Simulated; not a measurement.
# O6Cr2, PBE: a self-consistent calculation at fixed positions

Program: an electronic-structure code (development build), plane waves with its own PAW datasets. The cell is strained, with displaced atoms. It was generated, and needn't be a real material.

## Input

Lengths are in Å, energies in eV and positions fractional. Keys for the starting density, mixing and convergence are left out.

```yaml
crystal:
  lattice:
    - [-5.803929, 0.034117, 0.022432]
    - [-0.018705, -0.00084, 4.848434]
    - [-0.03477, 4.24467, 2.423467]
  atoms:
    - { symbol: O, position: [0.975301, 0.44006, 0.994589] }
    - { symbol: O, position: [0.485404, 0.419695, 0.025755] }
    - { symbol: Cr, position: [0.761265, 0.413863, 0.800992] }
    - { symbol: Cr, position: [0.261682, 0.188004, 0.164847] }
    - { symbol: O, position: [0.75795, 0.226127, 0.573216] }
    - { symbol: O, position: [0.259566, 0.806175, 0.434069] }
    - { symbol: O, position: [0.759248, 0.782218, 0.436513] }
    - { symbol: O, position: [0.237669, 0.198944, 0.550785] }
kpoints:
  mp_grid: { grid: [3, 4, 4], shift: [0.0, 0.0, 0.5] }
magnetization:
  spin_polarized: false
scf:
  occupations: { method: gaussian, width: 0.0761 }
  lower_state_search: "off"
hamiltonian:
  pseudopotentials: { kind: paw }
  xc: pbe
basis:
  ecutwfc: 420
```

## Result

- Free energy: -10152.3438 eV per cell, -1269.0430 eV per atom (its zero depends on the PAW datasets)
- Energy extrapolated to zero smearing: -10152.3375 eV per cell
- Valence electrons: 64
- k-points at the start of the run: 24
- Spin: not polarised

Electrons near each atom are the smooth valence density's integral over a sphere (radii in Å: O 0.95, Cr 1.40). The spheres may overlap, only waves up to 11 Å⁻¹ are summed, and the values aren't ionic charges.

| Atom | Electrons |
|---|---|
| O 1 | 5.72 |
| O 2 | 5.72 |
| Cr 3 | 15.24 |
| Cr 4 | 15.18 |
| O 5 | 5.43 |
| O 6 | 5.51 |
| O 7 | 5.42 |
| O 8 | 5.35 |

Long-wave Fourier components of the smooth valence density, as its integral over the cell times exp(-iG·r), in electrons:

| h k l | d, Å | Re | Im |
|---|---|---|---|
| 1 0 0 | 5.803 | 0.63 | 0.41 |
| 0 0 1 | 4.245 | 0.03 | 0.13 |
| 0 1 0 | 4.211 | -9.32 | -20.0 |
| 0 1 1 | 4.209 | -10.9 | -23.0 |
| 1 0 1 | 3.446 | -19.4 | 1.10 |
| 1 1 1 | 3.428 | 2.89 | 10.2 |
| 1 1 0 | 3.410 | -4.96 | -13.6 |
| 1 0 -1 | 3.407 | 18.0 | -3.88 |
| 1 -1 0 | 3.407 | 3.00 | -14.2 |
| 1 -1 -1 | 3.387 | -1.22 | 9.71 |
| 2 0 0 | 2.902 | -26.4 | 5.57 |
| 0 1 -1 | 2.445 | -13.6 | 0.70 |
| 0 1 2 | 2.444 | -14.7 | -1.97 |
| 0 2 1 | 2.424 | 6.27 | 12.8 |

This state isn't known to be the ground state.
